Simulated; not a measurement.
# Cl2Ag5S4PMn, PBE: a self-consistent calculation at fixed positions

Program: an electronic-structure code (development build), plane waves with its own PAW datasets. The cell is a crystal's, with a point defect. It was generated, and needn't be a real material.

## Input

Lengths are in Å, energies in eV and positions fractional. Keys for the starting density, mixing and convergence are left out.

```yaml
crystal:
  lattice:
    - [-7.309388, 0.054783, -0.060584]
    - [0.051172, -0.045099, 6.26868]
    - [-0.01561, 5.578871, 3.094189]
  atoms:
    - { symbol: Cl, position: [0.501701, 0.252025, 0.699476] }
    - { symbol: Cl, position: [0.518341, 0.938331, 0.370329] }
    - { symbol: Ag, position: [0.788092, 0.663984, 0.369774] }
    - { symbol: Ag, position: [0.257342, 0.086581, 0.583243] }
    - { symbol: Ag, position: [0.192647, 0.71691, 0.364281] }
    - { symbol: Ag, position: [0.784745, 0.053596, 0.644584] }
    - { symbol: S, position: [0.015421, 0.111139, 0.292254] }
    - { symbol: S, position: [0.974628, 0.421659, 0.69949] }
    - { symbol: Ag, position: [0.553888, 0.362284, 0.008795] }
    - { symbol: S, position: [0.759934, 0.689464, 0.938861] }
    - { symbol: S, position: [0.249795, 0.624912, 0.986322] }
    - { symbol: P, position: [0.978393, 0.476887, 0.006472] }
    - { symbol: Mn, position: [0.436265, 0.73371, 0.130823] }
kpoints:
  mp_grid: { grid: [3, 3, 3], shift: [0.5, 0.5, 0.0] }
magnetization:
  spin_polarized: false
scf:
  occupations: { method: fermi_dirac }
  lower_state_search: "off"
hamiltonian:
  pseudopotentials: { kind: paw }
  xc: pbe
total_charge: 1
basis:
  ecutwfc: 420
```

## Result

- Free energy: -48381.5046 eV per cell, -3721.6542 eV per atom (its zero depends on the PAW datasets)
- Energy extrapolated to zero smearing: -48381.3023 eV per cell
- Valence electrons: 152
- k-points at the start of the run: 14
- Spin: not polarised

Electrons near each atom are the smooth valence density's integral over a sphere (radii in Å: Cl 1.28, Ag 1.40, S 1.32, P 1.39, Mn 1.40). The spheres may overlap, only waves up to 11 Å⁻¹ are summed, and the values aren't ionic charges.

| Atom | Electrons |
|---|---|
| Cl 1 | 6.29 |
| Cl 2 | 6.22 |
| Ag 3 | 18.00 |
| Ag 4 | 17.99 |
| Ag 5 | 18.10 |
| Ag 6 | 18.15 |
| S 7 | 5.32 |
| S 8 | 5.41 |
| Ag 9 | 18.07 |
| S 10 | 5.77 |
| S 11 | 5.73 |
| P 12 | 5.22 |
| Mn 13 | 14.82 |

Long-wave Fourier components of the smooth valence density, as its integral over the cell times exp(-iG·r), in electrons:

| h k l | d, Å | Re | Im |
|---|---|---|---|
| 1 0 0 | 7.308 | -13.7 | 2.20 |
| 0 0 1 | 5.601 | -17.2 | -10.6 |
| 0 1 0 | 5.503 | 1.87 | 15.2 |
| 0 1 1 | 5.437 | 7.31 | 13.0 |
| 1 0 1 | 4.477 | -33.3 | 8.18 |
| 1 -1 0 | 4.442 | -3.82 | -11.9 |
| 1 0 -1 | 4.414 | -14.8 | 1.37 |
| 1 -1 -1 | 4.377 | 0.52 | -0.62 |
| 1 1 0 | 4.351 | 8.32 | 0.06 |
| 1 1 1 | 4.348 | 6.99 | -2.49 |
| 2 0 0 | 3.654 | -20.8 | 4.32 |
| 0 1 -1 | 3.228 | -62.8 | -21.2 |
| 0 1 2 | 3.188 | -39.7 | -30.3 |
| 0 2 1 | 3.134 | -13.3 | 58.7 |

This state isn't known to be the ground state.
